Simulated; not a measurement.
# AsF6Cs2, a composed functional: a self-consistent calculation at fixed positions

Program: an electronic-structure code (development build), plane waves with its own PAW datasets. The cell is a known structure type with other elements put in, at an estimated volume, with no exact symmetry. It was generated, and needn't be a real material.

## Input

Lengths are in Å, energies in eV and positions fractional. Keys for the starting density, mixing and convergence are left out.

```yaml
crystal:
  lattice:
    - [6.42133253, 0.09505776, -0.03452652]
    - [-3.12834374, 5.52999552, -0.06798857]
    - [-0.0271621, -0.07744254, 5.05893128]
  atoms:
    - { symbol: As, position: [0.998226, 0.995593, 0.982508] }
    - { symbol: F, position: [0.296393, 0.19972, 0.203739] }
    - { symbol: F, position: [0.843426, 0.165257, 0.212532] }
    - { symbol: F, position: [0.880046, 0.724498, 0.216379] }
    - { symbol: F, position: [0.134585, 0.315303, 0.769053] }
    - { symbol: F, position: [0.115152, 0.846462, 0.772158] }
    - { symbol: F, position: [0.750809, 0.919199, 0.810561] }
    - { symbol: Cs, position: [0.34423, 0.717154, 0.316353] }
    - { symbol: Cs, position: [0.666562, 0.330036, 0.679076] }
kpoints:
  mp_grid: { grid: [3, 3, 4], shift: [0.5, 0.5, 0.0] }
magnetization:
  spin_polarized: false
scf:
  occupations: { method: fermi_dirac }
  lower_state_search: "off"
hamiltonian:
  pseudopotentials: { kind: paw }
  xc: { exchange: r2scan, correlation: pbe }
basis:
  ecutwfc: 500
```

## Result

- Free energy: -21098.1013 eV per cell, -2344.2335 eV per atom (its zero depends on the PAW datasets)
- Energy extrapolated to zero smearing: -21098.0360 eV per cell
- Valence electrons: 75
- k-points at the start of the run: 19
- Spin: not polarised

Electrons near each atom are the smooth valence density's integral over a sphere (radii in Å: As 1.40, F 0.96, Cs 1.40). The spheres may overlap, only waves up to 11 Å⁻¹ are summed, and the values aren't ionic charges.

| Atom | Electrons |
|---|---|
| As 1 | 15.30 |
| F 2 | 6.69 |
| F 3 | 6.70 |
| F 4 | 6.71 |
| F 5 | 6.69 |
| F 6 | 6.77 |
| F 7 | 6.88 |
| Cs 8 | 6.69 |
| Cs 9 | 6.69 |

Long-wave Fourier components of the smooth valence density, as its integral over the cell times exp(-iG·r), in electrons:

| h k l | d, Å | Re | Im |
|---|---|---|---|
| 1 0 0 | 5.635 | 22.2 | 1.27 |
| 0 1 0 | 5.574 | 19.6 | -2.19 |
| 1 -1 0 | 5.494 | 16.6 | 0.89 |
| 0 0 1 | 5.057 | 16.2 | 1.09 |
| 1 0 -1 | 3.810 | 15.6 | -2.58 |
| 0 1 -1 | 3.803 | 14.9 | -2.36 |
| 1 -1 1 | 3.732 | 14.7 | 2.15 |
| 1 0 1 | 3.719 | 14.8 | 5.49 |
| 1 -1 -1 | 3.709 | 16.9 | 0.14 |
| 0 1 1 | 3.690 | 15.4 | 1.72 |
| 1 1 0 | 3.257 | 9.68 | 6.76 |
| 2 -1 0 | 3.209 | 8.60 | -2.93 |
| 1 -2 0 | 3.176 | 4.00 | 3.17 |
| 2 0 0 | 2.817 | -4.36 | 2.99 |

This state isn't known to be the ground state.
